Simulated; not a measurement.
# NaOCNCr, r2SCAN: a self-consistent calculation at fixed positions

Program: an electronic-structure code (development build), plane waves with its own PAW datasets. The cell is a crystal's, with a point defect. It was generated, and needn't be a real material.

## Input

Lengths are in Å, energies in eV and positions fractional. Keys for the starting density, mixing and convergence are left out.

```yaml
crystal:
  lattice:
    - [1.264725, -3.64369, -0.045211]
    - [-0.012057, 1.997599, -3.299799]
    - [4.663503, 3.668923, 0.082581]
  atoms:
    - { symbol: Na, position: [0.482039, 0.490556, 0.490768] }
    - { symbol: O, position: [0.924917, 0.090939, 0.750026] }
    - { symbol: C, position: [0.99534, 0.993897, 0.982866] }
    - { symbol: "N", position: [0.088357, 0.96151, 0.216114] }
    - { symbol: Cr, position: [0.709825, 0.366641, 0.058176] }
kpoints:
  mp_grid: { grid: [5, 5, 3], shift: [0.0, 0.5, 0.5] }
magnetization:
  spin_polarized: false
scf:
  occupations: { method: fermi_dirac }
  lower_state_search: "off"
hamiltonian:
  pseudopotentials: { kind: paw }
  xc: r2scan
basis:
  ecutwfc: 500
```

## Result

- Free energy: -6071.4129 eV per cell, -1214.2826 eV per atom (its zero depends on the PAW datasets)
- Energy extrapolated to zero smearing: -6071.3235 eV per cell
- Valence electrons: 38
- k-points at the start of the run: 38
- Spin: not polarised

Electrons near each atom are the smooth valence density's integral over a sphere (radii in Å: Na 1.40, O 0.95, C 1.06, N 1.02, Cr 1.40). The spheres may overlap, only waves up to 11 Å⁻¹ are summed, and the values aren't ionic charges.

| Atom | Electrons |
|---|---|
| Na 1 | 8.23 |
| O 2 | 5.86 |
| C 3 | 5.14 |
| N 4 | 5.14 |
| Cr 5 | 13.16 |

Long-wave Fourier components of the smooth valence density, as its integral over the cell times exp(-iG·r), in electrons:

| h k l | d, Å | Re | Im |
|---|---|---|---|
| 0 0 1 | 5.518 | 7.56 | -3.41 |
| 0 1 0 | 3.328 | -3.72 | -9.37 |
| 1 0 0 | 3.304 | 0.36 | 9.19 |
| 1 -1 -1 | 3.250 | 0.41 | -10.4 |
| 1 0 -1 | 3.149 | 7.94 | 6.62 |
| 0 1 1 | 3.108 | 4.25 | -2.47 |
| 1 -1 0 | 3.086 | 8.34 | -6.29 |
| 0 0 2 | 2.759 | 7.76 | -6.13 |
| 0 1 -1 | 2.647 | 2.76 | -8.47 |
| 1 0 1 | 2.599 | 6.12 | 10.6 |
| 1 -1 -2 | 2.582 | 6.21 | -9.89 |
| 1 0 -2 | 2.385 | -15.8 | 4.73 |
| 1 -1 1 | 2.350 | -15.3 | -5.49 |
| 0 1 2 | 2.341 | -17.2 | -1.05 |

This state isn't known to be the ground state.
